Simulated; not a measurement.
# AlNi, a composed functional: a self-consistent calculation at fixed positions

Program: an electronic-structure code (development build), plane waves with its own PAW datasets. The cell matches entry 9008802 of the Crystallography Open Database, at 1.045 times its volume per atom.

## Input

Lengths are in Å, energies in eV and positions fractional. Keys for the starting density, mixing and convergence are left out.

```yaml
crystal:
  lattice:
    - [2.9236, 0.0, 0.0]
    - [0.0, 2.9236, 0.0]
    - [0.0, 0.0, 2.9236]
  atoms:
    - { symbol: Al, position: [0.0, 0.0, 0.0] }
    - { symbol: Ni, position: [0.5, 0.5, 0.5] }
kpoints:
  mp_grid: { grid: [6, 6, 6], shift: [0.0, 0.0, 0.0] }
magnetization:
  spin_polarized: false
scf:
  occupations: { method: tetrahedron }
  lower_state_search: "off"
hamiltonian:
  pseudopotentials: { kind: paw }
  xc: { exchange: r2scan, correlation: pbesol }
basis:
  ecutwfc: 500
```

## Result

- Free energy: -6393.2611 eV per cell, -3196.6306 eV per atom (its zero depends on the PAW datasets)
- Valence electrons: 21
- k-points at the start of the run: 20
- Spin: not polarised

Electrons near each atom are the smooth valence density's integral over a sphere (radii in Å: Al 1.40, Ni 1.38). The spheres may overlap, only waves up to 11 Å⁻¹ are summed, and the values aren't ionic charges.

| Atom | Electrons |
|---|---|
| Al 1 | 2.55 |
| Ni 2 | 17.94 |

Long-wave Fourier components of the smooth valence density, as its integral over the cell times exp(-iG·r), in electrons:

| h k l | d, Å | Re | Im |
|---|---|---|---|
| 0 0 1 | 2.924 | -13.1 | 0.00 |
| 0 1 0 | 2.924 | -13.1 | 0.00 |
| 1 0 0 | 2.924 | -13.1 | 0.00 |
| 0 1 1 | 2.067 | 10.6 | 0.00 |
| 0 1 -1 | 2.067 | 10.6 | 0.00 |
| 1 0 1 | 2.067 | 10.6 | 0.00 |
| 1 0 -1 | 2.067 | 10.6 | 0.00 |
| 1 1 0 | 2.067 | 10.6 | 0.00 |
| 1 -1 0 | 2.067 | 10.6 | 0.00 |
| 1 1 1 | 1.688 | -9.14 | 0.00 |
| 1 1 -1 | 1.688 | -9.14 | 0.00 |
| 1 -1 1 | 1.688 | -9.14 | 0.00 |
| 1 -1 -1 | 1.688 | -9.14 | 0.00 |
| 0 0 2 | 1.462 | 7.51 | 0.00 |

This state isn't known to be the ground state.
